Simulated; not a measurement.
# Si2Au, r2SCAN: a self-consistent calculation at fixed positions

Program: an electronic-structure code (development build), plane waves with its own PAW datasets. The cell is a known structure type with other elements put in, then strained and with its atoms displaced. It was generated, and needn't be a real material.

## Input

Lengths are in Å, energies in eV and positions fractional. Keys for the starting density, mixing and convergence are left out.

```yaml
crystal:
  lattice:
    - [4.096039, 0.040944, 0.021774]
    - [-2.012561, 3.390759, 0.012627]
    - [0.020915, 0.02608, 3.713691]
  atoms:
    - { symbol: Si, position: [0.377641, 0.698529, 0.476343] }
    - { symbol: Si, position: [0.709169, 0.412188, 0.459927] }
    - { symbol: Au, position: [0.987742, 0.02478, 0.001712] }
kpoints:
  mp_grid: { grid: [5, 5, 5], shift: [0.5, 0.0, 0.0] }
magnetization:
  spin_polarized: false
scf:
  occupations: { method: gaussian, width: 0.0316 }
  lower_state_search: "off"
hamiltonian:
  pseudopotentials: { kind: paw }
  xc: r2scan
basis:
  ecutwfc: 500
```

## Result

- Free energy: -14439.8671 eV per cell, -4813.2890 eV per atom (its zero depends on the PAW datasets)
- Energy extrapolated to zero smearing: -14439.8667 eV per cell
- Valence electrons: 27
- k-points at the start of the run: 63
- Spin: not polarised

Electrons near each atom are the smooth valence density's integral over a sphere (radii in Å: Si 1.40, Au 1.40). The spheres may overlap, only waves up to 11 Å⁻¹ are summed, and the values aren't ionic charges.

| Atom | Electrons |
|---|---|
| Si 1 | 3.53 |
| Si 2 | 3.55 |
| Au 3 | 17.87 |

Long-wave Fourier components of the smooth valence density, as its integral over the cell times exp(-iG·r), in electrons:

| h k l | d, Å | Re | Im |
|---|---|---|---|
| 0 0 1 | 3.713 | 10.4 | -0.82 |
| 1 0 0 | 3.543 | 11.7 | 1.46 |
| 1 -1 0 | 3.480 | 11.8 | 2.95 |
| 0 1 0 | 3.410 | 11.1 | -1.39 |
| 1 0 1 | 2.585 | 10.8 | 0.61 |
| 1 0 -1 | 2.542 | 10.4 | 0.66 |
| 1 -1 1 | 2.542 | 10.0 | 2.26 |
| 1 -1 -1 | 2.537 | 10.0 | 2.36 |
| 0 1 1 | 2.529 | 10.4 | -1.74 |
| 0 1 -1 | 2.495 | 10.2 | -1.73 |
| 2 -1 0 | 2.048 | 6.87 | 2.26 |
| 1 1 0 | 2.005 | 6.99 | -0.48 |
| 1 -2 0 | 1.971 | 6.17 | 2.52 |
| 0 0 2 | 1.857 | 6.22 | -0.13 |

This state isn't known to be the ground state.
